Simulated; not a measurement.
# Au2Rb2I6, RPBE: a self-consistent calculation at fixed positions

Program: an electronic-structure code (development build), plane waves with its own PAW datasets. The cell is strained, with displaced atoms. It was generated, and needn't be a real material.

## Input

Lengths are in Å, energies in eV and positions fractional. Keys for the starting density, mixing and convergence are left out.

```yaml
crystal:
  lattice:
    - [3.558426, 3.714166, 5.715627]
    - [3.494456, -3.898876, 5.876295]
    - [9.04169, 0.070366, 0.047867]
  atoms:
    - { symbol: Au, position: [0.003658, 0.000707, 0.990917] }
    - { symbol: Au, position: [0.483738, 0.512179, 0.510103] }
    - { symbol: Rb, position: [0.734748, 0.729598, 0.764787] }
    - { symbol: Rb, position: [0.253172, 0.267693, 0.258732] }
    - { symbol: I, position: [0.272821, 0.797298, 0.196131] }
    - { symbol: I, position: [0.229482, 0.717702, 0.793251] }
    - { symbol: I, position: [0.707658, 0.186975, 0.827224] }
    - { symbol: I, position: [0.792003, 0.278866, 0.188485] }
    - { symbol: I, position: [0.717585, 0.720979, 0.356412] }
    - { symbol: I, position: [0.303696, 0.267161, 0.648311] }
kpoints:
  mp_grid: { grid: [3, 3, 3], shift: [0.0, 0.0, 0.5] }
magnetization:
  spin_polarized: false
scf:
  occupations: { method: fermi_dirac, width: 0.0117 }
  lower_state_search: "off"
hamiltonian:
  pseudopotentials: { kind: paw }
  xc: rpbe
basis:
  ecutwfc: 420
```

## Result

- Free energy: -78013.7819 eV per cell, -7801.3782 eV per atom (its zero depends on the PAW datasets)
- Energy extrapolated to zero smearing: -78013.7819 eV per cell
- Valence electrons: 158
- k-points at the start of the run: 14
- Spin: not polarised

Electrons near each atom are the smooth valence density's integral over a sphere (radii in Å: Au 1.40, Rb 1.40, I 1.40). The spheres may overlap, only waves up to 11 Å⁻¹ are summed, and the values aren't ionic charges.

| Atom | Electrons |
|---|---|
| Au 1 | 17.76 |
| Au 2 | 17.91 |
| Rb 3 | 7.44 |
| Rb 4 | 7.44 |
| I 5 | 15.07 |
| I 6 | 15.09 |
| I 7 | 15.09 |
| I 8 | 15.08 |
| I 9 | 15.16 |
| I 10 | 15.19 |

Long-wave Fourier components of the smooth valence density, as the integral over the cell of the density times exp(-iG·r), in electrons:

| h k l | d, Å | Re | Im |
|---|---|---|---|
| 0 0 1 | 7.696 | 3.84 | 2.00 |
| 1 1 1 | 6.557 | 3.43 | 0.59 |
| 0 1 0 | 6.479 | -1.60 | 1.48 |
| 1 0 0 | 6.234 | -8.95 | -2.32 |
| 1 0 1 | 5.814 | 46.3 | -0.45 |
| 1 1 0 | 5.773 | 44.1 | 1.33 |
| 0 1 1 | 5.762 | 44.6 | -2.61 |
| 1 1 2 | 4.459 | 7.49 | -2.97 |
| 0 1 -1 | 4.415 | 27.2 | -4.48 |
| 1 0 -1 | 4.239 | 23.8 | 8.90 |
| 1 2 1 | 3.935 | 11.8 | 0.33 |
| 1 0 2 | 3.857 | -24.0 | 5.36 |
| 0 0 2 | 3.848 | -24.6 | 1.79 |
| 2 1 1 | 3.838 | 14.7 | -0.01 |

This state isn't known to be the ground state.
